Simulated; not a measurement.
# Rb3F6Tl, PBE: a self-consistent calculation at fixed positions

Program: an electronic-structure code (development build), plane waves with its own PAW datasets. The cell is disordered. It was generated, and needn't be a real material.

## Input

Lengths are in Å, energies in eV and positions fractional. Keys for the starting density, mixing and convergence are left out.

```yaml
crystal:
  lattice:
    - [6.162297, -1.033619, -0.570132]
    - [0.885089, 7.210391, -0.259942]
    - [-0.409766, 0.008545, 5.124294]
  atoms:
    - { symbol: Rb, position: [0.124251, 0.194754, 0.299895] }
    - { symbol: F, position: [0.333748, 0.42625, 0.800294] }
    - { symbol: F, position: [0.054599, 0.384251, 0.824051] }
    - { symbol: Rb, position: [0.639922, 0.49524, 0.274594] }
    - { symbol: Rb, position: [0.359755, 0.810184, 0.713258] }
    - { symbol: F, position: [0.813608, 0.246556, 0.69036] }
    - { symbol: F, position: [0.690146, 0.886318, 0.157555] }
    - { symbol: F, position: [0.376514, 0.193323, 0.889114] }
    - { symbol: F, position: [0.082661, 0.57615, 0.192709] }
    - { symbol: Tl, position: [0.878237, 0.733855, 0.850352] }
kpoints:
  mp_grid: { grid: [3, 3, 4], shift: [0.0, 0.5, 0.5] }
magnetization:
  spin_polarized: false
scf:
  occupations: { method: fermi_dirac }
  lower_state_search: "off"
hamiltonian:
  pseudopotentials: { kind: paw }
  xc: pbe
basis:
  ecutwfc: 420
```

## Result

- Free energy: -26094.6632 eV per cell, -2609.4663 eV per atom (its zero depends on the PAW datasets)
- Energy extrapolated to zero smearing: -26094.5576 eV per cell
- Valence electrons: 82
- k-points at the start of the run: 18
- Spin: not polarised

Electrons near each atom are the smooth valence density's integral over a sphere (radii in Å: Rb 1.40, F 0.96, Tl 1.40). The spheres may overlap, only waves up to 11 Å⁻¹ are summed, and the values aren't ionic charges.

| Atom | Electrons |
|---|---|
| Rb 1 | 7.44 |
| F 2 | 6.57 |
| F 3 | 6.51 |
| Rb 4 | 7.45 |
| Rb 5 | 7.46 |
| F 6 | 6.54 |
| F 7 | 6.64 |
| F 8 | 6.60 |
| F 9 | 6.65 |
| Tl 10 | 11.20 |

Long-wave Fourier components of the smooth valence density, as its integral over the cell times exp(-iG·r), in electrons:

| h k l | d, Å | Re | Im |
|---|---|---|---|
| 0 1 0 | 7.254 | -12.8 | -2.24 |
| 1 0 0 | 6.177 | 7.87 | -1.04 |
| 0 0 1 | 5.060 | 14.9 | 12.4 |
| 1 -1 0 | 4.820 | 4.27 | 4.31 |
| 1 1 0 | 4.593 | -17.6 | 3.58 |
| 1 0 -1 | 4.291 | -4.40 | -0.49 |
| 0 1 -1 | 4.254 | -6.35 | 5.48 |
| 0 1 1 | 4.053 | 2.32 | 2.52 |
| 1 1 -1 | 3.709 | -12.4 | 12.4 |
| 1 -1 -1 | 3.678 | 4.85 | 2.87 |
| 0 2 0 | 3.627 | -12.5 | 6.04 |
| 1 0 1 | 3.622 | 7.27 | -1.16 |
| 1 -1 1 | 3.329 | 5.37 | -7.40 |
| 1 -2 0 | 3.196 | -2.92 | 3.13 |

This state isn't known to be the ground state.
